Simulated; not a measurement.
# RbF3V, r2SCAN: a self-consistent calculation at fixed positions

Program: an electronic-structure code (development build), plane waves with its own PAW datasets. The cell is strained, with displaced atoms. It was generated, and needn't be a real material.

## Input

Lengths are in Å, energies in eV and positions fractional. Keys for the starting density, mixing and convergence are left out.

```yaml
crystal:
  lattice:
    - [4.051884, 0.001152, -0.053849]
    - [0.001152, 4.177206, -0.031083]
    - [-0.053849, -0.031083, 4.095433]
  atoms:
    - { symbol: Rb, position: [0.009942, 0.996684, 0.970257] }
    - { symbol: F, position: [0.533254, 0.48135, 0.033308] }
    - { symbol: F, position: [0.015481, 0.504232, 0.564858] }
    - { symbol: F, position: [0.501382, 0.018724, 0.519781] }
    - { symbol: V, position: [0.484413, 0.473044, 0.499883] }
kpoints:
  mp_grid: { grid: [5, 4, 5], shift: [0.0, 0.0, 0.5] }
magnetization:
  spin_polarized: true
scf:
  occupations: { method: fermi_dirac }
hamiltonian:
  pseudopotentials: { kind: paw }
  xc: r2scan
basis:
  ecutwfc: 500
```

## Result

- Free energy: -8630.4540 eV per cell, -1726.0908 eV per atom (its zero depends on the PAW datasets)
- Energy extrapolated to zero smearing: -8630.4540 eV per cell
- Valence electrons: 43
- k-points at the start of the run: 51
- Spin: collinear
- Total spin moment of the cell: about 3.0 μB

Electrons near each atom are the smooth valence density's integral over a sphere (radii in Å: Rb 1.40, F 0.96, V 1.40). The spheres may overlap, only waves up to 11 Å⁻¹ are summed, and the values aren't ionic charges. The spin moments are the program's own, from other spheres that don't overlap.

| Atom | Electrons | Spin moment, μB |
|---|---|---|
| Rb 1 | 7.52 | 0.00 |
| F 2 | 6.79 | 0.04 |
| F 3 | 6.80 | 0.04 |
| F 4 | 6.79 | 0.04 |
| V 5 | 12.64 | 2.09 |

Long-wave Fourier components of the smooth valence density, as its integral over the cell times exp(-iG·r), in electrons:

| h k l | d, Å | Re | Im |
|---|---|---|---|
| 0 1 0 | 4.177 | -10.3 | -2.88 |
| 0 0 1 | 4.094 | -10.1 | 3.00 |
| 1 0 0 | 4.051 | -10.3 | -0.59 |
| 0 1 -1 | 2.946 | 6.63 | 0.97 |
| 1 0 -1 | 2.918 | 6.91 | -1.23 |
| 1 1 0 | 2.908 | 6.55 | 2.89 |
| 1 -1 0 | 2.908 | 6.53 | -2.88 |
| 0 1 1 | 2.902 | 6.25 | 1.75 |
| 1 0 1 | 2.842 | 7.62 | 5.38 |
| 1 1 -1 | 2.405 | 10.1 | -0.67 |
| 1 -1 -1 | 2.380 | 9.53 | 1.88 |
| 1 -1 1 | 2.361 | 8.77 | -3.88 |
| 1 1 1 | 2.339 | 9.09 | -6.40 |
| 0 2 0 | 2.088 | 20.3 | 1.88 |

This state isn't known to be the ground state.
